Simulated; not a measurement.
# Pb4Li9, r2SCAN: a self-consistent calculation at fixed positions

Program: an electronic-structure code (development build), plane waves with its own PAW datasets. The cell is a known structure type with other elements put in, at an estimated volume. It was generated, and needn't be a real material.

## Input

Lengths are in Å, energies in eV and positions fractional. Keys for the starting density, mixing and convergence are left out.

```yaml
crystal:
  lattice:
    - [0.0, 5.117472, 0.0]
    - [10.745999, -2.558736, 0.0]
    - [1.615013, 0.0, -5.948327]
  atoms:
    - { symbol: Pb, position: [0.8497, 0.6994, 0.21378] }
    - { symbol: Pb, position: [0.1503, 0.3006, 0.78622] }
    - { symbol: Pb, position: [0.38538, 0.77076, 0.93571] }
    - { symbol: Pb, position: [0.61462, 0.22924, 0.06429] }
    - { symbol: Li, position: [0.0, 0.0, 0.0] }
    - { symbol: Li, position: [0.9144, 0.8288, 0.641] }
    - { symbol: Li, position: [0.0856, 0.1712, 0.359] }
    - { symbol: Li, position: [0.23302, 0.46604, 0.1569] }
    - { symbol: Li, position: [0.76698, 0.53396, 0.8431] }
    - { symbol: Li, position: [0.3081, 0.6162, 0.5235] }
    - { symbol: Li, position: [0.6919, 0.3838, 0.4765] }
    - { symbol: Li, position: [0.45656, 0.91312, 0.3255] }
    - { symbol: Li, position: [0.54344, 0.08688, 0.6745] }
kpoints:
  mp_grid: { grid: [4, 2, 3], shift: [0.5, 0.0, 0.5] }
magnetization:
  spin_polarized: false
scf:
  occupations: { method: fermi_dirac, width: 0.0289 }
  lower_state_search: "off"
hamiltonian:
  pseudopotentials: { kind: paw }
  xc: r2scan
basis:
  ecutwfc: 500
```

## Result

- Free energy: -49532.0830 eV per cell, -3810.1602 eV per atom (its zero depends on the PAW datasets)
- Energy extrapolated to zero smearing: -49532.0779 eV per cell
- Valence electrons: 83
- k-points at the start of the run: 12
- Spin: not polarised

Electrons near each atom are the smooth valence density's integral over a sphere (radii in Å: Pb 1.40, Li 1.40). The spheres may overlap, only waves up to 11 Å⁻¹ are summed, and the values aren't ionic charges.

| Atom | Electrons |
|---|---|
| Pb 1 | 12.06 |
| Pb 2 | 12.06 |
| Pb 3 | 12.06 |
| Pb 4 | 12.06 |
| Li 5 | 2.37 |
| Li 6 | 2.41 |
| Li 7 | 2.41 |
| Li 8 | 2.36 |
| Li 9 | 2.36 |
| Li 10 | 2.40 |
| Li 11 | 2.40 |
| Li 12 | 2.37 |
| Li 13 | 2.37 |

Long-wave Fourier components of the smooth valence density, as its integral over the cell times exp(-iG·r), in electrons:

| h k l | d, Å | Re | Im |
|---|---|---|---|
| 0 1 0 | 10.371 | -4.19 | 0.00 |
| 0 0 1 | 5.948 | 21.7 | 0.00 |
| 0 1 1 | 5.866 | 11.2 | 0.00 |
| 0 2 0 | 5.185 | -32.6 | 0.00 |
| 1 0 0 | 4.968 | -2.98 | 0.00 |
| 1 -1 0 | 4.968 | -2.94 | 0.00 |
| 0 1 -1 | 4.660 | -7.99 | 0.00 |
| 0 2 1 | 4.542 | -29.0 | 0.00 |
| 1 1 0 | 4.113 | -6.32 | 0.00 |
| 1 -2 0 | 4.113 | -6.32 | 0.00 |
| 1 0 1 | 3.937 | 7.25 | 0.00 |
| 1 -1 -1 | 3.937 | 7.23 | 0.00 |
| 1 0 -1 | 3.701 | -20.9 | 0.00 |
| 1 -1 1 | 3.701 | -21.0 | 0.00 |

This state isn't known to be the ground state.
